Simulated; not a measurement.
# CsClO4, BLYP: a self-consistent calculation at fixed positions

Program: an electronic-structure code (development build), plane waves with its own PAW datasets. The cell matches entry 1010572 of the Crystallography Open Database, at 1.019 times its volume per atom.

## Input

Lengths are in Å, energies in eV and positions fractional. Keys for the starting density, mixing and convergence are left out.

```yaml
crystal:
  lattice:
    - [0.0, 4.005048, 4.005048]
    - [4.005048, 0.0, 4.005048]
    - [4.005048, 4.005048, 0.0]
  atoms:
    - { symbol: Cs, position: [0.5, 0.5, 0.5] }
    - { symbol: Cl, position: [0.0, 0.0, 0.0] }
    - { symbol: O, position: [0.127, 0.127, 0.127] }
    - { symbol: O, position: [0.619, 0.127, 0.127] }
    - { symbol: O, position: [0.127, 0.127, 0.619] }
    - { symbol: O, position: [0.127, 0.619, 0.127] }
kpoints:
  mp_grid: { grid: [4, 4, 4], shift: [0.0, 0.0, 0.0] }
magnetization:
  spin_polarized: false
scf:
  occupations: { method: fermi_dirac, width: 0.015 }
  lower_state_search: "off"
hamiltonian:
  pseudopotentials: { kind: paw }
  xc: blyp
total_charge: 2
basis:
  ecutwfc: 420
```

## Result

- Free energy: -9041.4572 eV per cell, -1506.9095 eV per atom (its zero depends on the PAW datasets)
- Energy extrapolated to zero smearing: -9041.4516 eV per cell
- Valence electrons: 38
- k-points at the start of the run: 8
- Spin: not polarised

Electrons near each atom are the smooth valence density's integral over a sphere (radii in Å: Cs 1.40, Cl 1.28, O 0.95). The spheres may overlap, only waves up to 11 Å⁻¹ are summed, and the values aren't ionic charges.

| Atom | Electrons |
|---|---|
| Cs 1 | 6.60 |
| Cl 2 | 6.68 |
| O 3 | 5.22 |
| O 4 | 5.22 |
| O 5 | 5.22 |
| O 6 | 5.22 |

Long-wave Fourier components of the smooth valence density, as its integral over the cell times exp(-iG·r), in electrons:

| h k l | d, Å | Re | Im |
|---|---|---|---|
| 0 0 1 | 4.625 | 6.11 | -7.41 |
| 0 1 0 | 4.625 | 6.11 | -7.41 |
| 1 0 0 | 4.625 | 6.11 | -7.41 |
| 1 1 1 | 4.625 | 6.11 | 7.41 |
| 0 1 1 | 4.005 | 8.40 | 0.00 |
| 1 0 1 | 4.005 | 8.40 | 0.00 |
| 1 1 0 | 4.005 | 8.40 | 0.00 |
| 0 1 -1 | 2.832 | 5.27 | 0.00 |
| 1 0 -1 | 2.832 | 5.27 | 0.00 |
| 1 1 2 | 2.832 | 5.27 | 0.00 |
| 1 2 1 | 2.832 | 5.27 | 0.00 |
| 1 -1 0 | 2.832 | 5.27 | 0.00 |
| 2 1 1 | 2.832 | 5.27 | 0.00 |
| 0 1 2 | 2.415 | -4.61 | -5.05 |

This state isn't known to be the ground state.
